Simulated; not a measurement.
# F12Br2Au2, PBE: a self-consistent calculation at fixed positions

Program: an electronic-structure code (development build), plane waves with its own PAW datasets. The cell is strained, with displaced atoms. It was generated, and needn't be a real material.

## Input

Lengths are in Å, energies in eV and positions fractional. Keys for the starting density, mixing and convergence are left out.

```yaml
crystal:
  lattice:
    - [4.97736, -0.060797, 0.044943]
    - [-0.065451, 6.064474, -0.029665]
    - [-1.516164, -0.024233, 8.339273]
  atoms:
    - { symbol: F, position: [0.367387, 0.060064, 0.299514] }
    - { symbol: F, position: [0.638688, 0.55103, 0.710793] }
    - { symbol: F, position: [0.804463, 0.913186, 0.408961] }
    - { symbol: F, position: [0.196792, 0.399695, 0.576868] }
    - { symbol: F, position: [0.698894, 0.457811, 0.381706] }
    - { symbol: F, position: [0.257783, 0.945929, 0.621248] }
    - { symbol: F, position: [0.296433, 0.001399, 0.955168] }
    - { symbol: F, position: [0.71101, 0.525501, 0.039449] }
    - { symbol: F, position: [0.170161, 0.442518, 0.922351] }
    - { symbol: F, position: [0.844892, 0.93206, 0.076005] }
    - { symbol: Br, position: [0.454152, 0.24597, 0.660884] }
    - { symbol: Br, position: [0.545898, 0.730932, 0.331509] }
    - { symbol: Au, position: [0.259448, 0.263741, 0.099739] }
    - { symbol: Au, position: [0.746059, 0.737389, 0.91209] }
    - { symbol: F, position: [0.230608, 0.551808, 0.231773] }
    - { symbol: F, position: [0.753769, 0.046348, 0.779062] }
kpoints:
  mp_grid: { grid: [4, 3, 2], shift: [0.5, 0.5, 0.5] }
magnetization:
  spin_polarized: false
scf:
  occupations: { method: fermi_dirac }
  lower_state_search: "off"
hamiltonian:
  pseudopotentials: { kind: paw }
  xc: pbe
basis:
  ecutwfc: 420
```

## Result

- Free energy: -41544.6824 eV per cell, -2596.5427 eV per atom (its zero depends on the PAW datasets)
- Energy extrapolated to zero smearing: -41544.6783 eV per cell
- Valence electrons: 136
- k-points at the start of the run: 12
- Spin: not polarised

Electrons near each atom are the smooth valence density's integral over a sphere (radii in Å: F 0.96, Br 1.40, Au 1.40). The spheres may overlap, only waves up to 11 Å⁻¹ are summed, and the values aren't ionic charges.

| Atom | Electrons |
|---|---|
| F 1 | 6.62 |
| F 2 | 6.67 |
| F 3 | 6.71 |
| F 4 | 6.75 |
| F 5 | 6.62 |
| F 6 | 6.55 |
| F 7 | 6.59 |
| F 8 | 6.87 |
| F 9 | 6.70 |
| F 10 | 6.74 |
| Br 11 | 6.74 |
| Br 12 | 6.80 |
| Au 13 | 17.90 |
| Au 14 | 18.64 |
| F 15 | 6.68 |
| F 16 | 6.64 |

Long-wave Fourier components of the smooth valence density, as its integral over the cell times exp(-iG·r), in electrons:

| h k l | d, Å | Re | Im |
|---|---|---|---|
| 0 0 1 | 8.352 | 24.8 | -1.25 |
| 0 1 0 | 6.063 | -2.95 | 1.23 |
| 0 1 -1 | 4.930 | 4.18 | 0.36 |
| 1 0 0 | 4.904 | -12.4 | -0.42 |
| 0 1 1 | 4.884 | -7.72 | 4.57 |
| 1 0 -1 | 4.583 | 19.6 | 1.13 |
| 0 0 2 | 4.176 | 9.44 | 1.43 |
| 1 0 1 | 3.946 | -6.80 | 2.08 |
| 1 -1 0 | 3.859 | 37.9 | -2.40 |
| 1 1 0 | 3.768 | -34.3 | 0.41 |
| 1 -1 -1 | 3.687 | 18.6 | 2.02 |
| 1 1 -1 | 3.626 | -24.4 | -0.87 |
| 1 0 -2 | 3.486 | 41.4 | 2.88 |
| 0 1 -2 | 3.455 | 22.8 | -1.29 |

This state isn't known to be the ground state.
